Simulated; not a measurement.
# Rb2Pa2F12, r2SCAN: a self-consistent calculation at fixed positions

Program: an electronic-structure code (development build), plane waves with its own PAW datasets. The cell is disordered. It was generated, and needn't be a real material.

## Input

Lengths are in Å, energies in eV and positions fractional. Keys for the starting density, mixing and convergence are left out.

```yaml
crystal:
  lattice:
    - [7.372168, -0.574509, 0.283887]
    - [-0.80649, 6.466112, 0.219824]
    - [0.126161, -0.792943, 6.41601]
  atoms:
    - { symbol: Rb, position: [0.005051, 0.525367, 0.321683] }
    - { symbol: Rb, position: [0.484173, 0.687356, 0.790695] }
    - { symbol: Pa, position: [0.641636, 0.006628, 0.307556] }
    - { symbol: Pa, position: [0.194099, 0.09148, 0.651226] }
    - { symbol: F, position: [0.36209, 0.422059, 0.414451] }
    - { symbol: F, position: [0.854821, 0.246549, 0.655392] }
    - { symbol: F, position: [0.919696, 0.236779, 0.923914] }
    - { symbol: F, position: [0.402305, 0.624448, 0.232301] }
    - { symbol: F, position: [0.630329, 0.317851, 0.630607] }
    - { symbol: F, position: [0.852593, 0.950336, 0.859014] }
    - { symbol: F, position: [0.352935, 0.365358, 0.088078] }
    - { symbol: F, position: [0.615317, 0.15221, 0.916373] }
    - { symbol: F, position: [0.63792, 0.575144, 0.209943] }
    - { symbol: F, position: [0.155591, 0.814934, 0.00306] }
    - { symbol: F, position: [0.22371, 0.094465, 0.084484] }
    - { symbol: F, position: [0.829293, 0.52176, 0.743238] }
kpoints:
  mp_grid: { grid: [3, 3, 3], shift: [0.0, 0.0, 0.0] }
magnetization:
  spin_polarized: false
scf:
  occupations: { method: fermi_dirac }
  lower_state_search: "off"
hamiltonian:
  pseudopotentials: { kind: paw }
  xc: r2scan
basis:
  ecutwfc: 500
```

## Result

- Free energy: -43568.4567 eV per cell, -2723.0285 eV per atom (its zero depends on the PAW datasets)
- Energy extrapolated to zero smearing: -43568.0933 eV per cell
- Valence electrons: 128
- k-points at the start of the run: 14
- Spin: not polarised

Electrons near each atom are the smooth valence density's integral over a sphere (radii in Å: Rb 1.40, Pa 1.40, F 0.96). The spheres may overlap, only waves up to 11 Å⁻¹ are summed, and the values aren't ionic charges.

| Atom | Electrons |
|---|---|
| Rb 1 | 7.45 |
| Rb 2 | 7.46 |
| Pa 3 | 9.30 |
| Pa 4 | 9.32 |
| F 5 | 6.63 |
| F 6 | 6.60 |
| F 7 | 6.58 |
| F 8 | 6.62 |
| F 9 | 6.60 |
| F 10 | 6.59 |
| F 11 | 6.52 |
| F 12 | 6.60 |
| F 13 | 6.61 |
| F 14 | 6.59 |
| F 15 | 6.53 |
| F 16 | 6.54 |

Long-wave Fourier components of the smooth valence density, as the integral over the cell of the density times exp(-iG·r), in electrons:

| h k l | d, Å | Re | Im |
|---|---|---|---|
| 1 0 0 | 7.243 | -8.86 | 5.39 |
| 0 0 1 | 6.431 | 12.1 | 4.62 |
| 0 1 0 | 6.370 | -3.88 | -17.8 |
| 1 -1 0 | 5.323 | 3.50 | 3.38 |
| 1 0 1 | 4.934 | -12.7 | 9.96 |
| 0 1 -1 | 4.716 | -1.34 | -7.47 |
| 1 0 -1 | 4.694 | 19.4 | -18.7 |
| 1 1 0 | 4.380 | 15.5 | -4.61 |
| 0 1 1 | 4.357 | 24.0 | 17.1 |
| 1 -1 1 | 4.325 | 11.1 | -7.31 |
| 1 -1 -1 | 3.908 | -3.70 | 7.32 |
| 1 1 -1 | 3.661 | -6.47 | -10.9 |
| 2 0 0 | 3.622 | -7.80 | 4.33 |
| 1 1 1 | 3.580 | 18.2 | 11.2 |

This state isn't known to be the ground state.
